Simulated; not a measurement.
# CsBiSr2Cl6, Hartree-Fock: a self-consistent calculation at fixed positions

Program: an electronic-structure code (development build), plane waves with its own PAW datasets. The cell is a known structure type with other elements put in, at an estimated volume. It was generated, and needn't be a real material.

## Input

Lengths are in Å, energies in eV and positions fractional. Keys for the starting density, mixing and convergence are left out.

```yaml
crystal:
  lattice:
    - [0.0, 5.361747, 5.361747]
    - [5.361747, 0.0, 5.361747]
    - [5.361747, 5.361747, 0.0]
  atoms:
    - { symbol: Cs, position: [0.0, 0.0, 0.0] }
    - { symbol: Bi, position: [0.5, 0.5, 0.5] }
    - { symbol: Sr, position: [0.25, 0.25, 0.25] }
    - { symbol: Sr, position: [0.75, 0.75, 0.75] }
    - { symbol: Cl, position: [0.7477, 0.2523, 0.2523] }
    - { symbol: Cl, position: [0.2523, 0.7477, 0.2523] }
    - { symbol: Cl, position: [0.2523, 0.7477, 0.7477] }
    - { symbol: Cl, position: [0.7477, 0.2523, 0.7477] }
    - { symbol: Cl, position: [0.2523, 0.2523, 0.7477] }
    - { symbol: Cl, position: [0.7477, 0.7477, 0.2523] }
kpoints:
  mp_grid: { grid: [2, 2, 2], shift: [0, 0, 0] }
magnetization:
  spin_polarized: false
scf:
  occupations: { method: fermi_dirac }
hamiltonian:
  pseudopotentials: { kind: paw }
  xc: hf
basis:
  ecutwfc: 420
```

## Result

The hybrid ran on the mesh above. Its free energy and density were then corrected to a 3×3×3 mesh, by adding the change that a PBE run showed between the two meshes.

- Free energy: -31266.8970 eV per cell, -3126.6897 eV per atom (its zero depends on the PAW datasets)
- Valence electrons: 86
- k-points at the start of the run: 3
- Spin: not polarised

Electrons near each atom are the smooth valence density's integral over a sphere (radii in Å: Cs 1.40, Bi 1.40, Sr 1.40, Cl 1.28). The spheres may overlap, only waves up to 11 Å⁻¹ are summed, and the values aren't ionic charges.

| Atom | Electrons |
|---|---|
| Cs 1 | 7.00 |
| Bi 2 | 12.50 |
| Sr 3 | 7.83 |
| Sr 4 | 7.83 |
| Cl 5 | 6.34 |
| Cl 6 | 6.34 |
| Cl 7 | 6.34 |
| Cl 8 | 6.34 |
| Cl 9 | 6.34 |
| Cl 10 | 6.34 |

Long-wave Fourier components of the smooth valence density, as its integral over the cell times exp(-iG·r), in electrons:

| h k l | d, Å | Re | Im |
|---|---|---|---|
| 0 0 1 | 6.191 | -6.03 | 0.00 |
| 0 1 0 | 6.191 | -6.03 | 0.00 |
| 1 0 0 | 6.191 | -6.03 | 0.00 |
| 1 1 1 | 6.191 | -6.03 | 0.00 |
| 0 1 1 | 5.362 | 14.9 | 0.00 |
| 1 0 1 | 5.362 | 14.9 | 0.00 |
| 1 1 0 | 5.362 | 14.9 | 0.00 |
| 0 1 -1 | 3.791 | 16.0 | 0.00 |
| 1 0 -1 | 3.791 | 16.0 | 0.00 |
| 1 1 2 | 3.791 | 16.0 | 0.00 |
| 1 2 1 | 3.791 | 16.0 | 0.00 |
| 1 -1 0 | 3.791 | 16.0 | 0.00 |
| 2 1 1 | 3.791 | 16.0 | 0.00 |
| 0 1 2 | 3.233 | -4.75 | 0.00 |

This state isn't known to be the ground state.
